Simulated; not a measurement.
# Na2O10Ge14Ta2Ag6, PBEsol: a self-consistent calculation at fixed positions

Program: an electronic-structure code (development build), plane waves with its own PAW datasets. The cell is a stack of two films. It was generated, and needn't be a real material.

## Input

Lengths are in Å, energies in eV and positions fractional. Keys for the starting density, mixing and convergence are left out.

```yaml
crystal:
  lattice:
    - [6.070709, 0.029703, 0.045476]
    - [2.551145, -7.064223, -0.059765]
    - [0.091977, 0.138962, 12.204117]
  atoms:
    - { symbol: Na, position: [0.381516, 0.303076, 0.060463] }
    - { symbol: Na, position: [0.50451, 0.974286, 0.303735] }
    - { symbol: O, position: [0.043209, 0.36962, 0.160681] }
    - { symbol: O, position: [0.853525, 0.910519, 0.216995] }
    - { symbol: Ge, position: [0.384763, 0.8303, 0.062108] }
    - { symbol: Ge, position: [0.499065, 0.459801, 0.302814] }
    - { symbol: O, position: [0.682997, 0.673568, 0.086195] }
    - { symbol: O, position: [0.073878, 0.149228, 0.319706] }
    - { symbol: O, position: [0.194121, 0.643341, 0.291191] }
    - { symbol: O, position: [0.843505, 0.132424, 0.052204] }
    - { symbol: Ta, position: [0.925833, 0.175736, 0.187259] }
    - { symbol: Ta, position: [0.92192, 0.63237, 0.181949] }
    - { symbol: O, position: [0.293198, 0.989067, 0.152538] }
    - { symbol: O, position: [0.152069, 0.67544, 0.094498] }
    - { symbol: O, position: [0.595755, 0.303789, 0.219365] }
    - { symbol: O, position: [0.725641, 0.628127, 0.304924] }
    - { symbol: Ag, position: [0.906923, 0.428138, 0.499093] }
    - { symbol: Ag, position: [0.109743, 0.077348, 0.783641] }
    - { symbol: Ag, position: [0.231522, 0.784795, 0.422175] }
    - { symbol: Ag, position: [0.376899, 0.487191, 0.725164] }
    - { symbol: Ag, position: [0.641199, 0.013998, 0.531117] }
    - { symbol: Ag, position: [0.768996, 0.697237, 0.831629] }
    - { symbol: Ge, position: [0.43858, 0.792199, 0.650692] }
    - { symbol: Ge, position: [0.587901, 0.488182, 0.937874] }
    - { symbol: Ge, position: [0.016065, 0.68047, 0.602627] }
    - { symbol: Ge, position: [0.14514, 0.373367, 0.887967] }
    - { symbol: Ge, position: [0.481352, 0.396306, 0.499026] }
    - { symbol: Ge, position: [0.684533, 0.08151, 0.772322] }
    - { symbol: Ge, position: [0.614464, 0.7454, 0.419627] }
    - { symbol: Ge, position: [0.786229, 0.427056, 0.694773] }
    - { symbol: Ge, position: [0.941523, 0.096934, 0.563232] }
    - { symbol: Ge, position: [0.117736, 0.779203, 0.852947] }
    - { symbol: Ge, position: [0.247331, 0.257267, 0.648137] }
    - { symbol: Ge, position: [0.405831, 0.946405, 0.911979] }
kpoints:
  mp_grid: { grid: [3, 3, 2], shift: [0.5, 0.0, 0.5] }
magnetization:
  spin_polarized: false
scf:
  occupations: { method: gaussian, width: 0.1639 }
  lower_state_search: "off"
hamiltonian:
  pseudopotentials: { kind: paw }
  xc: pbesol
basis:
  ecutwfc: 420
```

## Result

- Free energy: -132842.0913 eV per cell, -3907.1203 eV per atom (its zero depends on the PAW datasets)
- Energy extrapolated to zero smearing: -132842.0179 eV per cell
- Valence electrons: 414
- k-points at the start of the run: 9
- Spin: not polarised

Electrons near each atom are the smooth valence density's integral over a sphere (radii in Å: Na 1.40, O 0.95, Ge 1.40, Ta 1.40, Ag 1.40). The spheres may overlap, only waves up to 11 Å⁻¹ are summed, and the values aren't ionic charges.

| Atom | Electrons |
|---|---|
| Na 1 | 8.52 |
| Na 2 | 8.72 |
| O 3 | 5.90 |
| O 4 | 5.66 |
| Ge 5 | 14.88 |
| Ge 6 | 14.80 |
| O 7 | 5.83 |
| O 8 | 5.65 |
| O 9 | 5.70 |
| O 10 | 5.69 |
| Ta 11 | 12.54 |
| Ta 12 | 12.54 |
| O 13 | 5.91 |
| O 14 | 5.69 |
| O 15 | 6.09 |
| O 16 | 5.96 |
| Ag 17 | 18.29 |
| Ag 18 | 18.51 |
| Ag 19 | 18.39 |
| Ag 20 | 18.50 |
| Ag 21 | 18.44 |
| Ag 22 | 18.36 |
| Ge 23 | 12.71 |
| Ge 24 | 12.63 |
| Ge 25 | 12.82 |
| Ge 26 | 12.74 |
| Ge 27 | 12.92 |
| Ge 28 | 12.71 |
| Ge 29 | 14.22 |
| Ge 30 | 13.13 |
| Ge 31 | 13.17 |
| Ge 32 | 13.07 |
| Ge 33 | 13.19 |
| Ge 34 | 13.49 |

Long-wave Fourier components of the smooth valence density, as its integral over the cell times exp(-iG·r), in electrons:

| h k l | d, Å | Re | Im |
|---|---|---|---|
| 0 0 1 | 12.201 | -26.1 | 35.6 |
| 0 1 0 | 7.075 | -16.1 | 22.0 |
| 0 1 -1 | 6.181 | -5.54 | 2.72 |
| 0 0 2 | 6.100 | -17.0 | -5.03 |
| 0 1 1 | 6.062 | 16.9 | 5.82 |
| 1 0 0 | 5.719 | -10.9 | -2.70 |
| 1 1 0 | 5.425 | 9.21 | -27.1 |
| 1 0 1 | 5.222 | 11.0 | -12.4 |
| 1 0 -1 | 5.136 | -8.79 | -24.1 |
| 1 1 1 | 4.963 | -12.1 | -20.3 |
| 1 1 -1 | 4.951 | -5.86 | -1.83 |
| 0 1 -2 | 4.672 | 35.2 | 10.8 |
| 0 1 2 | 4.570 | -28.8 | 7.39 |
| 1 0 2 | 4.218 | -11.4 | -16.6 |

This state isn't known to be the ground state.
